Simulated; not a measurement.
# Rh4Mn2Sn2, a composed functional: a self-consistent calculation at fixed positions

Program: an electronic-structure code (development build), plane waves with its own PAW datasets. The cell is strained, with displaced atoms. It was generated, and needn't be a real material.

## Input

Lengths are in Å, energies in eV and positions fractional. Keys for the starting density, mixing and convergence are left out.

```yaml
crystal:
  lattice:
    - [-2.999578, 0.091722, 3.238524]
    - [3.084151, -0.146765, 3.323097]
    - [-0.238487, 6.145166, -0.055043]
  atoms:
    - { symbol: Rh, position: [0.91188, 0.515996, 0.26834] }
    - { symbol: Rh, position: [0.51896, 0.927922, 0.676845] }
    - { symbol: Rh, position: [0.935044, 0.530934, 0.729238] }
    - { symbol: Rh, position: [0.572843, 0.044803, 0.26767] }
    - { symbol: Mn, position: [0.964435, 0.999138, 0.046781] }
    - { symbol: Mn, position: [0.495398, 0.484481, 0.458614] }
    - { symbol: Sn, position: [0.018346, 0.012019, 0.504538] }
    - { symbol: Sn, position: [0.466084, 0.463867, 0.968647] }
kpoints:
  mp_grid: { grid: [4, 4, 3], shift: [0.0, 0.0, 0.5] }
magnetization:
  spin_polarized: false
scf:
  occupations: { method: fermi_dirac }
  lower_state_search: "off"
hamiltonian:
  pseudopotentials: { kind: paw }
  xc: { exchange: rpbe, correlation: pbe }
basis:
  ecutwfc: 420
```

## Result

- Free energy: -45510.7204 eV per cell, -5688.8401 eV per atom (its zero depends on the PAW datasets)
- Energy extrapolated to zero smearing: -45510.5009 eV per cell
- Valence electrons: 126
- k-points at the start of the run: 26
- Spin: not polarised

Electrons near each atom are the smooth valence density's integral over a sphere (radii in Å: Rh 1.40, Mn 1.40, Sn 1.40). The spheres may overlap, only waves up to 11 Å⁻¹ are summed, and the values aren't ionic charges.

| Atom | Electrons |
|---|---|
| Rh 1 | 16.61 |
| Rh 2 | 16.62 |
| Rh 3 | 16.47 |
| Rh 4 | 16.84 |
| Mn 5 | 14.70 |
| Mn 6 | 15.22 |
| Sn 7 | 12.76 |
| Sn 8 | 12.36 |

Long-wave Fourier components of the smooth valence density, as its integral over the cell times exp(-iG·r), in electrons:

| h k l | d, Å | Re | Im |
|---|---|---|---|
| 0 0 1 | 6.130 | -12.4 | -6.18 |
| 0 1 0 | 4.513 | -1.31 | 1.88 |
| 1 0 0 | 4.398 | -1.76 | 19.1 |
| 0 1 -1 | 3.759 | 9.73 | 0.89 |
| 1 0 1 | 3.654 | 14.3 | -1.76 |
| 0 1 1 | 3.521 | -8.43 | -6.13 |
| 1 0 -1 | 3.499 | 0.90 | 0.30 |
| 1 1 0 | 3.280 | -2.82 | 2.44 |
| 0 0 2 | 3.065 | -4.62 | -4.56 |
| 1 -1 0 | 3.034 | -0.17 | -3.87 |
| 1 1 -1 | 2.911 | -1.55 | 13.3 |
| 1 1 1 | 2.873 | 14.6 | 1.43 |
| 1 -1 1 | 2.807 | 3.36 | 0.04 |
| 1 -1 -1 | 2.639 | 8.98 | 3.41 |

This state isn't known to be the ground state.
